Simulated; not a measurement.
# Co4Th2, PBE with spin-orbit coupling: a self-consistent calculation at fixed positions

Program: an electronic-structure code (development build), plane waves with its own PAW datasets. The cell is a known structure type with other elements put in, at an estimated volume. It was generated, and needn't be a real material.

## Input

Lengths are in Å, energies in eV and positions fractional. Keys for the starting density, mixing and convergence are left out.

```yaml
crystal:
  lattice:
    - [1.994028, 5.982085, -4.849271]
    - [3.988057, 0.0, 0.0]
    - [-1.994028, 1.994029, 4.849271]
  atoms:
    - { symbol: Co, position: [0.125, 0.25, 0.625], spin: 3, spin_axis: [-0.35547, 0.35547, 0.86446] }
    - { symbol: Co, position: [0.625, 0.25, 0.125], spin: 3, spin_axis: [-0.35547, 0.35547, 0.86446] }
    - { symbol: Co, position: [0.375, 0.75, 0.875], spin: 3, spin_axis: [-0.35547, 0.35547, 0.86446] }
    - { symbol: Co, position: [0.875, 0.75, 0.375], spin: 3, spin_axis: [-0.35547, 0.35547, 0.86446] }
    - { symbol: Th, position: [0.0, 0.0, 0.0] }
    - { symbol: Th, position: [0.5, 0.0, 0.5] }
kpoints:
  mp_grid: { grid: [3, 5, 4], shift: [0.5, 0.5, 0.0] }
magnetization:
  noncollinear: true
  spin_orbit: true
scf:
  occupations: { method: fermi_dirac, width: 0.086 }
hamiltonian:
  pseudopotentials: { kind: paw_fr }
  xc: pbe
basis:
  ecutwfc: 420
```

## Result

- Free energy: -47115.6278 eV per cell, -7852.6046 eV per atom (its zero depends on the PAW datasets)
- Energy extrapolated to zero smearing: -47115.4938 eV per cell
- Valence electrons: 92
- k-points at the start of the run: 31
- Spin: spinor wavefunctions
- Total spin moment of the cell: about (0.2, 0.1, 4.6) μB

Electrons near each atom are the smooth valence density's integral over a sphere (radii in Å: Co 1.39, Th 1.40). The spheres may overlap, only waves up to 11 Å⁻¹ are summed, and the values aren't ionic charges. The spin moments are the program's own, under a smooth weight round each atom that overlaps its neighbours', so an atom can show some of a neighbour's spin and they needn't add up to the total.

| Atom | Electrons | Spin moment (x, y, z), μB |
|---|---|---|
| Co 1 | 16.14 | 0.05, 0.04, 1.32 |
| Co 2 | 16.14 | 0.05, 0.04, 1.32 |
| Co 3 | 16.14 | 0.05, 0.04, 1.32 |
| Co 4 | 16.14 | 0.05, 0.04, 1.32 |
| Th 5 | 8.45 | -0.01, 0.00, -0.15 |
| Th 6 | 8.45 | -0.01, 0.00, -0.15 |

Long-wave Fourier components of the smooth valence density, as its integral over the cell times exp(-iG·r), in electrons:

| h k l | d, Å | Re | Im |
|---|---|---|---|
| 1 0 -1 | 4.849 | -45.3 | 0.00 |
| 0 1 0 | 3.688 | 10.7 | 0.00 |
| 1 0 1 | 3.688 | 10.7 | 0.00 |
| 1 1 -1 | 3.688 | 10.7 | 0.00 |
| 2 0 0 | 3.688 | 10.7 | 0.00 |
| 1 -1 1 | 2.820 | -41.7 | 0.00 |
| 2 1 0 | 2.820 | -41.7 | 0.00 |
| 0 0 2 | 2.511 | 4.98 | 0.00 |
| 1 -1 -1 | 2.511 | 4.97 | 0.00 |
| 2 1 -2 | 2.511 | 4.97 | 0.00 |
| 3 0 -1 | 2.511 | 4.98 | 0.00 |
| 1 1 1 | 2.438 | 49.0 | 0.00 |
| 2 -1 0 | 2.438 | 49.0 | 0.00 |
| 0 1 -2 | 2.438 | 49.0 | 0.00 |

This state isn't known to be the ground state.
